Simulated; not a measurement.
# Mn2Mg2O6, r2SCAN: a self-consistent calculation at fixed positions

Program: an electronic-structure code (development build), plane waves with its own PAW datasets. The cell is a known structure type with other elements put in, at an estimated volume. It was generated, and needn't be a real material.

## Input

Lengths are in Å, energies in eV and positions fractional. Keys for the starting density, mixing and convergence are left out.

```yaml
crystal:
  lattice:
    - [5.285385, 0.0, 0.0]
    - [2.642693, -5.003685, 0.0]
    - [0.0, 0.0, -5.233441]
  atoms:
    - { symbol: Mn, position: [0.3263, 0.3474, 0.0], spin: 4.5 }
    - { symbol: Mn, position: [0.6737, 0.6526, 0.0], spin: 4.5 }
    - { symbol: Mg, position: [0.1887, 0.6226, 0.5], spin: 0.0 }
    - { symbol: Mg, position: [0.8113, 0.3774, 0.5], spin: 0.0 }
    - { symbol: O, position: [0.5, 0.5, 0.752], spin: 0.0 }
    - { symbol: O, position: [0.0, 0.5, 0.248], spin: 0.0 }
    - { symbol: O, position: [0.5, 0.5, 0.248], spin: 0.0 }
    - { symbol: O, position: [0.0, 0.5, 0.752], spin: 0.0 }
    - { symbol: O, position: [0.0, 0.0, 0.5], spin: 0.0 }
    - { symbol: O, position: [0.5, 0.0, 0.0], spin: 0.0 }
kpoints:
  mp_grid: { grid: [4, 4, 4], shift: [0.0, 0.5, 0.0] }
magnetization:
  spin_polarized: true
scf:
  occupations: { method: methfessel_paxton, width: 0.0694 }
hamiltonian:
  pseudopotentials: { kind: paw }
  xc: r2scan
basis:
  ecutwfc: 500
```

## Result

- Free energy: -15076.0087 eV per cell, -1507.6009 eV per atom (its zero depends on the PAW datasets)
- Energy extrapolated to zero smearing: -15076.0088 eV per cell
- Valence electrons: 86
- k-points at the start of the run: 32 (the crystal's symmetry wasn't imposed)
- Spin: collinear
- Total spin moment of the cell: about 6.0 μB

Electrons near each atom are the smooth valence density's integral over a sphere (radii in Å: Mn 1.40, Mg 1.40, O 0.95). The spheres may overlap, only waves up to 11 Å⁻¹ are summed, and the values aren't ionic charges. The spin moments are the program's own, from other spheres that don't overlap.

| Atom | Electrons | Spin moment, μB |
|---|---|---|
| Mn 1 | 15.15 | 2.79 |
| Mn 2 | 15.15 | 2.79 |
| Mg 3 | 10.29 | 0.01 |
| Mg 4 | 10.29 | 0.01 |
| O 5 | 5.76 | -0.02 |
| O 6 | 5.76 | -0.02 |
| O 7 | 5.76 | -0.02 |
| O 8 | 5.76 | -0.02 |
| O 9 | 5.51 | -0.73 |
| O 10 | 5.81 | 0.13 |

Long-wave Fourier components of the smooth valence density, as its integral over the cell times exp(-iG·r), in electrons:

| h k l | d, Å | Re | Im |
|---|---|---|---|
| 0 0 1 | 5.233 | 8.70 | 0.00 |
| 0 1 0 | 5.004 | -37.7 | 0.00 |
| 1 1 0 | 4.674 | -5.18 | 0.00 |
| 1 0 0 | 4.674 | -5.18 | 0.00 |
| 0 1 1 | 3.617 | -2.13 | 0.00 |
| 0 1 -1 | 3.617 | -2.13 | 0.00 |
| 1 1 1 | 3.486 | -25.6 | 0.00 |
| 1 1 -1 | 3.486 | -25.6 | 0.00 |
| 1 0 1 | 3.486 | -25.6 | 0.00 |
| 1 0 -1 | 3.486 | -25.6 | 0.00 |
| 1 2 0 | 2.821 | 6.46 | 0.00 |
| 1 -1 0 | 2.821 | 6.46 | 0.00 |
| 2 1 0 | 2.643 | 23.6 | 0.00 |
| 0 0 2 | 2.617 | 23.8 | 0.00 |

This state isn't known to be the ground state.
